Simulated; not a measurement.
# Ho4Ga8, r2SCAN +U: a self-consistent calculation at fixed positions

Program: an electronic-structure code (development build), plane waves with its own PAW datasets. The cell is a known structure type with other elements put in, at an estimated volume. It was generated, and needn't be a real material.

## Input

Lengths are in Å, energies in eV and positions fractional. Keys for the starting density, mixing and convergence are left out.

```yaml
crystal:
  lattice:
    - [-2.27012188, 3.7260416, 3.7321003]
    - [9.08048956, 0.0, 0.0]
    - [2.27012188, 3.7260416, -3.7321003]
  atoms:
    - { symbol: Ho, position: [0.29762, 0.02381, 0.20238], spin: 4.0 }
    - { symbol: Ho, position: [0.29762, 0.52381, 0.20238], spin: 4.0 }
    - { symbol: Ho, position: [0.70238, 0.47619, 0.79762], spin: 4.0 }
    - { symbol: Ho, position: [0.70238, 0.97619, 0.79762], spin: 4.0 }
    - { symbol: Ga, position: [0.09523, 0.33044, 0.77347] }
    - { symbol: Ga, position: [0.09523, 0.83044, 0.77347] }
    - { symbol: Ga, position: [0.72653, 0.33044, 0.40477] }
    - { symbol: Ga, position: [0.72653, 0.83044, 0.40477] }
    - { symbol: Ga, position: [0.90477, 0.16956, 0.22653] }
    - { symbol: Ga, position: [0.90477, 0.66956, 0.22653] }
    - { symbol: Ga, position: [0.27347, 0.16956, 0.59523] }
    - { symbol: Ga, position: [0.27347, 0.66956, 0.59523] }
kpoints:
  mp_grid: { grid: [4, 3, 4], shift: [0.0, 0.5, 0.0] }
magnetization:
  spin_polarized: true
scf:
  occupations: { method: fermi_dirac, width: 0.0372 }
hamiltonian:
  pseudopotentials: { kind: paw }
  xc: r2scan
  hubbard:
    projectors: all-electron-ortho-atomic
    sites: [{ species: Ho, l: f, u_eff: 5.1 }]
basis:
  ecutwfc: 500
```

## Result

- Free energy: -75656.5761 eV per cell, -6304.7147 eV per atom (its zero depends on the PAW datasets)
- Energy extrapolated to zero smearing: -75656.5660 eV per cell
- Valence electrons: 188
- k-points at the start of the run: 26 (the crystal's symmetry wasn't imposed)
- Spin: collinear
- Total spin moment of the cell: about 18.9 μB

Electrons near each atom are the smooth valence density's integral over a sphere (radii in Å: Ho 1.40, Ga 1.40). The spheres may overlap, only waves up to 11 Å⁻¹ are summed, and the values aren't ionic charges. The spin moments are the program's own, from other spheres that don't overlap.

| Atom | Electrons | Spin moment, μB |
|---|---|---|
| Ho 1 | 18.73 | 4.31 |
| Ho 2 | 18.73 | 4.31 |
| Ho 3 | 18.73 | 4.31 |
| Ho 4 | 18.73 | 4.31 |
| Ga 5 | 12.13 | 0.00 |
| Ga 6 | 12.13 | 0.00 |
| Ga 7 | 12.13 | 0.00 |
| Ga 8 | 12.13 | 0.00 |
| Ga 9 | 12.13 | 0.00 |
| Ga 10 | 12.13 | 0.00 |
| Ga 11 | 12.13 | 0.00 |
| Ga 12 | 12.13 | 0.00 |

Long-wave Fourier components of the smooth valence density, as the integral over the cell of the density times exp(-iG·r), in electrons:

| h k l | d, Å | Re | Im |
|---|---|---|---|
| 0 0 1 | 5.274 | -10.1 | 0.00 |
| 1 0 0 | 5.274 | 10.1 | 0.00 |
| 0 2 0 | 3.879 | 15.6 | 0.00 |
| 1 -2 -1 | 3.879 | 15.6 | 0.00 |
| 1 0 -1 | 3.732 | 15.1 | 0.00 |
| 1 0 1 | 3.726 | -5.93 | 0.00 |
| 0 2 -1 | 2.689 | 52.3 | 0.00 |
| 1 2 0 | 2.689 | -52.3 | 0.00 |
| 1 -2 -2 | 2.689 | 52.3 | 0.00 |
| 2 -2 -1 | 2.689 | -52.3 | 0.00 |
| 1 2 1 | 2.687 | -71.4 | 0.00 |
| 1 -2 1 | 2.687 | -71.4 | 0.00 |
| 0 2 2 | 2.687 | -71.4 | 0.00 |
| 2 -2 0 | 2.687 | -71.4 | 0.00 |

This state isn't known to be the ground state. An open f shell has many self-consistent states, and a run often ends in a higher one.
